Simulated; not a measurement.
# Co2O4H2, r2SCAN: a self-consistent calculation at fixed positions

Program: an electronic-structure code (development build), plane waves with its own PAW datasets. The cell is a known structure type with other elements put in, at an estimated volume. It was generated, and needn't be a real material. It carries a charge of +2 e.

## Input

Lengths are in Å, energies in eV and positions fractional. Keys for the starting density, mixing and convergence are left out.

```yaml
crystal:
  lattice:
    - [-3.89426174, 0.0, 0.0]
    - [0.0, 0.0, 3.07918393]
    - [0.0, 6.29421332, 1.53959197]
  atoms:
    - { symbol: Co, position: [0.75, 0.322, 0.356] }
    - { symbol: Co, position: [0.25, 0.678, 0.644] }
    - { symbol: O, position: [0.75, 0.718, 0.564] }
    - { symbol: O, position: [0.25, 0.282, 0.436] }
    - { symbol: O, position: [0.75, 0.925, 0.15] }
    - { symbol: O, position: [0.25, 0.075, 0.85] }
    - { symbol: H, position: [0.0, 0.0, 0.0] }
    - { symbol: H, position: [0.5, 0.0, 0.0] }
kpoints:
  mp_grid: { grid: [5, 6, 3], shift: [0.5, 0.0, 0.0] }
magnetization:
  spin_polarized: true
scf:
  occupations: { method: fermi_dirac }
hamiltonian:
  pseudopotentials: { kind: paw }
  xc: r2scan
total_charge: 2
basis:
  ecutwfc: 500
```

## Result

- Free energy: -12577.7249 eV per cell, -1572.2156 eV per atom (its zero depends on the PAW datasets)
- Energy extrapolated to zero smearing: -12577.6554 eV per cell
- Valence electrons: 58
- k-points at the start of the run: 30
- Spin: collinear
- Total spin moment of the cell: about 3.0 μB

Electrons near each atom are the smooth valence density's integral over a sphere (radii in Å: Co 1.39, O 0.95, H 0.66). The spheres may overlap, only waves up to 11 Å⁻¹ are summed, and the values aren't ionic charges. The spin moments are the program's own, from other spheres that don't overlap.

| Atom | Electrons | Spin moment, μB |
|---|---|---|
| Co 1 | 16.55 | 1.75 |
| Co 2 | 16.55 | 1.75 |
| O 3 | 5.50 | -0.27 |
| O 4 | 5.50 | -0.27 |
| O 5 | 5.50 | -0.07 |
| O 6 | 5.50 | -0.07 |
| H 7 | 0.54 | 0.01 |
| H 8 | 0.54 | 0.01 |

Long-wave Fourier components of the smooth valence density, as the integral over the cell of the density times exp(-iG·r), in electrons:

| h k l | d, Å | Re | Im |
|---|---|---|---|
| 0 0 1 | 6.294 | -21.1 | 0.00 |
| 1 0 1 | 3.312 | 24.0 | 0.00 |
| 1 0 -1 | 3.312 | -24.0 | 0.00 |
| 0 0 2 | 3.147 | -1.48 | 0.00 |
| 0 1 0 | 2.991 | -3.67 | 0.00 |
| 0 1 1 | 2.991 | -3.67 | 0.00 |
| 0 1 2 | 2.482 | 27.6 | 0.00 |
| 0 1 -1 | 2.482 | 27.6 | 0.00 |
| 1 0 2 | 2.448 | -8.95 | 0.00 |
| 1 0 -2 | 2.448 | 8.95 | 0.00 |
| 1 1 0 | 2.372 | 8.97 | 0.00 |
| 1 -1 0 | 2.372 | -8.97 | 0.00 |
| 1 1 1 | 2.372 | -8.97 | 0.00 |
| 1 -1 -1 | 2.372 | 8.97 | 0.00 |

This state isn't known to be the ground state.
